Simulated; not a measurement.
# CBr4, BLYP: a self-consistent calculation at fixed positions

Program: an electronic-structure code (development build), plane waves with its own PAW datasets. The system is an isolated atom, molecule or cluster in a periodic box.

## Input

Lengths are in Å, energies in eV and positions fractional. Keys for the starting density, mixing and convergence are left out.

```yaml
crystal:
  lattice:
    - [13.644225, 0.0, 0.0]
    - [0.0, 14.204427, 0.0]
    - [0.0, 0.0, 14.270597]
  atoms:
    - { symbol: C, position: [0.506533583, 0.478054915, 0.488028233] }
    - { symbol: Br, position: [0.404052377, 0.388117136, 0.474519748] }
    - { symbol: Br, position: [0.595947623, 0.466461232, 0.386317528] }
    - { symbol: Br, position: [0.457106101, 0.611882864, 0.487241162] }
    - { symbol: Br, position: [0.572804776, 0.45960907, 0.613682472] }
kpoints:
  mp_grid: { grid: [1, 1, 1], shift: [0.0, 0.0, 0.0] }
magnetization:
  spin_polarized: false
scf:
  occupations: { method: fermi_dirac }
  lower_state_search: "off"
hamiltonian:
  pseudopotentials: { kind: paw }
  xc: blyp
basis:
  ecutwfc: 420
```

## Result

- Free energy: -11429.7623 eV per cell, -2285.9525 eV per atom (its zero depends on the PAW datasets)
- Energy extrapolated to zero smearing: -11429.7623 eV per cell
- Valence electrons: 32
- k-points at the start of the run: 1
- Spin: not polarised

Electrons near each atom are the smooth valence density's integral over a sphere (radii in Å: C 1.06, Br 1.40). The spheres may overlap, only waves up to 11 Å⁻¹ are summed, and the values aren't ionic charges.

| Atom | Electrons |
|---|---|
| C 1 | 3.81 |
| Br 2 | 6.17 |
| Br 3 | 6.18 |
| Br 4 | 6.07 |
| Br 5 | 6.06 |

Long-wave Fourier components of the smooth valence density, as its integral over the cell times exp(-iG·r), in electrons:

| h k l | d, Å | Re | Im |
|---|---|---|---|
| 0 0 1 | 14.271 | -27.3 | -1.86 |
| 0 1 0 | 14.204 | -27.2 | -3.58 |
| 1 0 0 | 13.644 | -27.3 | 1.33 |
| 0 1 1 | 10.067 | 22.8 | 4.16 |
| 0 1 -1 | 10.067 | 23.1 | 1.22 |
| 1 0 1 | 9.862 | 23.3 | 1.49 |
| 1 0 -1 | 9.862 | 23.6 | -1.11 |
| 1 1 0 | 9.840 | 23.5 | 0.15 |
| 1 -1 0 | 9.840 | 22.9 | -4.80 |
| 1 1 1 | 8.101 | -19.6 | -1.67 |
| 1 1 -1 | 8.101 | -19.7 | -0.16 |
| 1 -1 1 | 8.101 | -19.8 | 1.39 |
| 1 -1 -1 | 8.101 | -19.7 | 3.83 |
| 0 0 2 | 7.135 | 16.7 | 3.27 |

This state isn't known to be the ground state.
